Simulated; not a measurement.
# Ba2Zn2I2O2, PBE: a self-consistent calculation at fixed positions

Program: an electronic-structure code (development build), plane waves with its own PAW datasets. The cell is a known structure type with other elements put in, then strained and with its atoms displaced. It was generated, and needn't be a real material.

## Input

Lengths are in Å, energies in eV and positions fractional. Keys for the starting density, mixing and convergence are left out.

```yaml
crystal:
  lattice:
    - [4.35671, -0.127501, 0.04907]
    - [2.385189, -6.765399, -0.116026]
    - [-0.075768, -0.133791, -6.777561]
  atoms:
    - { symbol: Ba, position: [0.412087, 0.210247, 0.753135] }
    - { symbol: Ba, position: [0.598553, 0.775069, 0.264119] }
    - { symbol: Zn, position: [0.107035, 0.816169, 0.759103] }
    - { symbol: Zn, position: [0.909023, 0.187717, 0.256805] }
    - { symbol: I, position: [0.702771, 0.591482, 0.755369] }
    - { symbol: I, position: [0.340396, 0.376036, 0.259373] }
    - { symbol: O, position: [0.003209, 0.00923, 0.005855] }
    - { symbol: O, position: [0.979319, 0.002054, 0.492959] }
kpoints:
  mp_grid: { grid: [5, 3, 3], shift: [0.5, 0.0, 0.5] }
magnetization:
  spin_polarized: false
scf:
  occupations: { method: fermi_dirac, width: 0.0295 }
  lower_state_search: "off"
hamiltonian:
  pseudopotentials: { kind: paw }
  xc: pbe
basis:
  ecutwfc: 420
```

## Result

- Free energy: -34701.2276 eV per cell, -4337.6535 eV per atom (its zero depends on the PAW datasets)
- Energy extrapolated to zero smearing: -34701.2210 eV per cell
- Valence electrons: 90
- k-points at the start of the run: 23
- Spin: not polarised

Electrons near each atom are the smooth valence density's integral over a sphere (radii in Å: Ba 1.40, Zn 1.40, I 1.40, O 0.95). The spheres may overlap, only waves up to 11 Å⁻¹ are summed, and the values aren't ionic charges.

| Atom | Electrons |
|---|---|
| Ba 1 | 7.35 |
| Ba 2 | 7.33 |
| Zn 3 | 11.35 |
| Zn 4 | 11.64 |
| I 5 | 15.22 |
| I 6 | 15.27 |
| O 7 | 5.51 |
| O 8 | 5.54 |

Long-wave Fourier components of the smooth valence density, as its integral over the cell times exp(-iG·r), in electrons:

| h k l | d, Å | Re | Im |
|---|---|---|---|
| 0 0 1 | 6.772 | -0.74 | -0.40 |
| 0 1 0 | 6.689 | -0.08 | -2.77 |
| 0 1 1 | 4.861 | -23.4 | -0.56 |
| 0 1 -1 | 4.662 | 23.7 | 2.22 |
| 1 1 0 | 4.213 | 13.4 | -0.71 |
| 1 0 0 | 4.065 | 7.12 | 1.50 |
| 1 1 -1 | 3.594 | -6.06 | -0.55 |
| 1 1 1 | 3.560 | 6.90 | -1.85 |
| 1 0 -1 | 3.541 | 5.72 | -2.33 |
| 1 0 1 | 3.432 | -4.34 | 1.04 |
| 0 0 2 | 3.386 | -38.6 | 4.84 |
| 0 2 0 | 3.344 | -5.46 | -0.07 |
| 1 2 0 | 3.213 | 28.0 | 1.50 |
| 0 1 2 | 3.073 | 16.9 | 0.80 |

This state isn't known to be the ground state.
